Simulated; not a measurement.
# CeV5, r2SCAN0: a self-consistent calculation at fixed positions

Program: an electronic-structure code (development build), plane waves with its own PAW datasets. The cell is a known structure type with other elements put in, at an estimated volume. It was generated, and needn't be a real material.

## Input

Lengths are in Å, energies in eV and positions fractional. Keys for the starting density, mixing and convergence are left out.

```yaml
crystal:
  lattice:
    - [2.49193094, 4.31614711, 0.0]
    - [-2.49193094, 4.31614711, 0.0]
    - [0.0, 0.0, 4.10194341]
  atoms:
    - { symbol: Ce, position: [0.0, 0.0, 0.0] }
    - { symbol: V, position: [0.3333, 0.3334, 0.0] }
    - { symbol: V, position: [0.6666, 0.6667, 0.0] }
    - { symbol: V, position: [0.5, 0.5, 0.5] }
    - { symbol: V, position: [0.5, 0.0, 0.5] }
    - { symbol: V, position: [0.0, 0.5, 0.5] }
kpoints:
  mp_grid: { grid: [3, 3, 3], shift: [0, 0, 0] }
magnetization:
  spin_polarized: false
scf:
  occupations: { method: fermi_dirac }
hamiltonian:
  pseudopotentials: { kind: paw }
  xc: r2scan0
basis:
  ecutwfc: 500
```

## Result

The hybrid ran on the mesh above. Its free energy and density were then corrected to a 4×4×5 mesh, by adding the change that an r2SCAN run showed between the two meshes.

- Free energy: -21158.6122 eV per cell, -3526.4354 eV per atom (its zero depends on the PAW datasets)
- Valence electrons: 77
- k-points at the start of the run: 8
- Spin: not polarised

Electrons near each atom are the smooth valence density's integral over a sphere (radii in Å: Ce 1.40, V 1.40). The spheres may overlap, only waves up to 11 Å⁻¹ are summed, and the values aren't ionic charges.

| Atom | Electrons |
|---|---|
| Ce 1 | 9.51 |
| V 2 | 12.77 |
| V 3 | 12.77 |
| V 4 | 12.77 |
| V 5 | 12.77 |
| V 6 | 12.77 |

Long-wave Fourier components of the smooth valence density, as its integral over the cell times exp(-iG·r), in electrons:

| h k l | d, Å | Re | Im |
|---|---|---|---|
| 0 1 0 | 4.316 | -13.4 | 0.00 |
| 1 0 0 | 4.316 | -13.4 | 0.00 |
| 1 1 0 | 4.316 | -13.4 | 0.00 |
| 0 0 1 | 4.102 | -3.18 | 0.00 |
| 0 1 1 | 2.973 | 4.36 | 0.00 |
| 0 1 -1 | 2.973 | 4.36 | 0.00 |
| 1 0 1 | 2.973 | 4.36 | 0.00 |
| 1 0 -1 | 2.973 | 4.36 | 0.00 |
| 1 1 1 | 2.973 | 4.35 | 0.00 |
| 1 1 -1 | 2.973 | 4.35 | 0.00 |
| 1 -1 0 | 2.492 | 10.2 | 0.01 |
| 1 2 0 | 2.492 | 10.2 | 0.00 |
| 2 1 0 | 2.492 | 10.2 | 0.00 |
| 0 2 0 | 2.158 | 14.2 | 0.00 |

This state isn't known to be the ground state.
